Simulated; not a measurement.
# Ta2O9LuCa3, r2SCAN: a self-consistent calculation at fixed positions

Program: an electronic-structure code (development build), plane waves with its own PAW datasets. The cell is a known structure type with other elements put in, then strained and with its atoms displaced. It was generated, and needn't be a real material.

## Input

Lengths are in Å, energies in eV and positions fractional. Keys for the starting density, mixing and convergence are left out.

```yaml
crystal:
  lattice:
    - [2.734411, 4.827696, 0.121102]
    - [-3.004478, 4.98362, 0.080318]
    - [0.051203, 0.145998, 6.925727]
  atoms:
    - { symbol: Ta, position: [0.330504, 0.32928, 0.170373] }
    - { symbol: Ta, position: [0.669565, 0.657932, 0.825812] }
    - { symbol: O, position: [0.15231, 0.673425, 0.334536] }
    - { symbol: O, position: [0.167388, 0.16447, 0.324072] }
    - { symbol: O, position: [0.670765, 0.162984, 0.323731] }
    - { symbol: O, position: [0.838341, 0.327877, 0.672749] }
    - { symbol: O, position: [0.32988, 0.840796, 0.664266] }
    - { symbol: O, position: [0.836145, 0.839489, 0.66023] }
    - { symbol: Lu, position: [0.994316, 0.006549, 0.499833] }
    - { symbol: Ca, position: [0.993689, 0.999505, 0.001883] }
    - { symbol: O, position: [0.508789, 0.49836, 0.002358] }
    - { symbol: O, position: [0.001301, 0.505105, 0.996761] }
    - { symbol: O, position: [0.502674, 0.005975, 0.997682] }
    - { symbol: Ca, position: [0.330798, 0.341865, 0.661232] }
    - { symbol: Ca, position: [0.674712, 0.663204, 0.335671] }
kpoints:
  mp_grid: { grid: [4, 4, 3], shift: [0.5, 0.0, 0.5] }
magnetization:
  spin_polarized: false
scf:
  occupations: { method: fermi_dirac }
  lower_state_search: "off"
hamiltonian:
  pseudopotentials: { kind: paw }
  xc: r2scan
basis:
  ecutwfc: 500
```

## Result

- Free energy: -45237.2317 eV per cell, -3015.8154 eV per atom (its zero depends on the PAW datasets)
- Energy extrapolated to zero smearing: -45237.1803 eV per cell
- Valence electrons: 135
- k-points at the start of the run: 24
- Spin: not polarised

Electrons near each atom are the smooth valence density's integral over a sphere (radii in Å: Ta 1.40, O 0.95, Lu 1.40, Ca 1.40). The spheres may overlap, only waves up to 11 Å⁻¹ are summed, and the values aren't ionic charges.

| Atom | Electrons |
|---|---|
| Ta 1 | 11.89 |
| Ta 2 | 11.78 |
| O 3 | 5.76 |
| O 4 | 5.87 |
| O 5 | 5.82 |
| O 6 | 5.80 |
| O 7 | 5.80 |
| O 8 | 5.85 |
| Lu 9 | 24.26 |
| Ca 10 | 8.27 |
| O 11 | 5.83 |
| O 12 | 5.79 |
| O 13 | 5.75 |
| Ca 14 | 8.27 |
| Ca 15 | 8.27 |

Long-wave Fourier components of the smooth valence density, as its integral over the cell times exp(-iG·r), in electrons:

| h k l | d, Å | Re | Im |
|---|---|---|---|
| 0 0 1 | 6.921 | -12.5 | -0.34 |
| 0 1 0 | 5.070 | 12.0 | -1.28 |
| 1 1 0 | 4.897 | 11.7 | 0.58 |
| 1 0 0 | 4.832 | 13.3 | 1.66 |
| 0 1 1 | 4.105 | -32.2 | -1.23 |
| 1 1 1 | 4.079 | -10.5 | 0.89 |
| 0 1 -1 | 4.075 | -11.1 | 0.49 |
| 1 0 1 | 4.028 | -32.0 | -0.50 |
| 1 1 -1 | 3.920 | -31.7 | -0.75 |
| 1 0 -1 | 3.899 | -11.6 | 0.14 |
| 0 0 2 | 3.460 | 9.99 | -0.89 |
| 1 2 0 | 2.906 | 32.2 | 0.07 |
| 1 1 2 | 2.884 | 32.0 | 0.77 |
| 0 1 2 | 2.868 | 10.6 | -0.31 |

This state isn't known to be the ground state.
